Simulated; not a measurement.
# C4K2Ru2, a composed functional: a self-consistent calculation at fixed positions

Program: an electronic-structure code (development build), plane waves with its own PAW datasets. The cell is a known structure type with other elements put in, at an estimated volume. It was generated, and needn't be a real material.

## Input

Lengths are in Å, energies in eV and positions fractional. Keys for the starting density, mixing and convergence are left out.

```yaml
crystal:
  lattice:
    - [4.962816, 0.0, 0.0]
    - [0.0, 4.962816, 0.0]
    - [0.0, 0.0, 7.689949]
  atoms:
    - { symbol: C, position: [0.1223, 0.5, 0.5] }
    - { symbol: C, position: [0.5, 0.1223, 0.0] }
    - { symbol: C, position: [0.8777, 0.5, 0.5] }
    - { symbol: C, position: [0.5, 0.8777, 0.0] }
    - { symbol: K, position: [0.0, 0.0, 0.25] }
    - { symbol: K, position: [0.0, 0.0, 0.75] }
    - { symbol: Ru, position: [0.5, 0.5, 0.0] }
    - { symbol: Ru, position: [0.5, 0.5, 0.5] }
kpoints:
  mp_grid: { grid: [4, 4, 3], shift: [0.0, 0.0, 0.0] }
magnetization:
  spin_polarized: false
scf:
  occupations: { method: fermi_dirac }
  lower_state_search: "off"
hamiltonian:
  pseudopotentials: { kind: paw }
  xc: { exchange: r2scan, correlation: pbesol }
basis:
  ecutwfc: 500
```

## Result

- Free energy: -15889.7671 eV per cell, -1986.2209 eV per atom (its zero depends on the PAW datasets)
- Energy extrapolated to zero smearing: -15889.6256 eV per cell
- Valence electrons: 66
- k-points at the start of the run: 12
- Spin: not polarised

Electrons near each atom are the smooth valence density's integral over a sphere (radii in Å: C 1.06, K 1.40, Ru 1.40). The spheres may overlap, only waves up to 11 Å⁻¹ are summed, and the values aren't ionic charges.

| Atom | Electrons |
|---|---|
| C 1 | 4.55 |
| C 2 | 4.55 |
| C 3 | 4.55 |
| C 4 | 4.55 |
| K 5 | 7.81 |
| K 6 | 7.81 |
| Ru 7 | 15.32 |
| Ru 8 | 15.32 |

Long-wave Fourier components of the smooth valence density, as its integral over the cell times exp(-iG·r), in electrons:

| h k l | d, Å | Re | Im |
|---|---|---|---|
| 0 1 0 | 4.963 | -14.3 | 0.00 |
| 1 0 0 | 4.963 | -14.3 | 0.00 |
| 0 1 1 | 4.170 | 10.6 | 0.00 |
| 0 1 -1 | 4.170 | 10.6 | 0.00 |
| 1 0 1 | 4.170 | -10.6 | 0.00 |
| 1 0 -1 | 4.170 | -10.6 | 0.00 |
| 0 0 2 | 3.845 | 22.6 | 0.00 |
| 1 1 0 | 3.509 | 25.3 | 0.00 |
| 1 -1 0 | 3.509 | 25.3 | 0.00 |
| 0 1 2 | 3.039 | -31.0 | 0.00 |
| 0 1 -2 | 3.039 | -31.0 | 0.00 |
| 1 0 2 | 3.039 | -31.0 | 0.00 |
| 1 0 -2 | 3.039 | -31.0 | 0.00 |
| 1 1 2 | 2.592 | 2.28 | 0.00 |

This state isn't known to be the ground state.
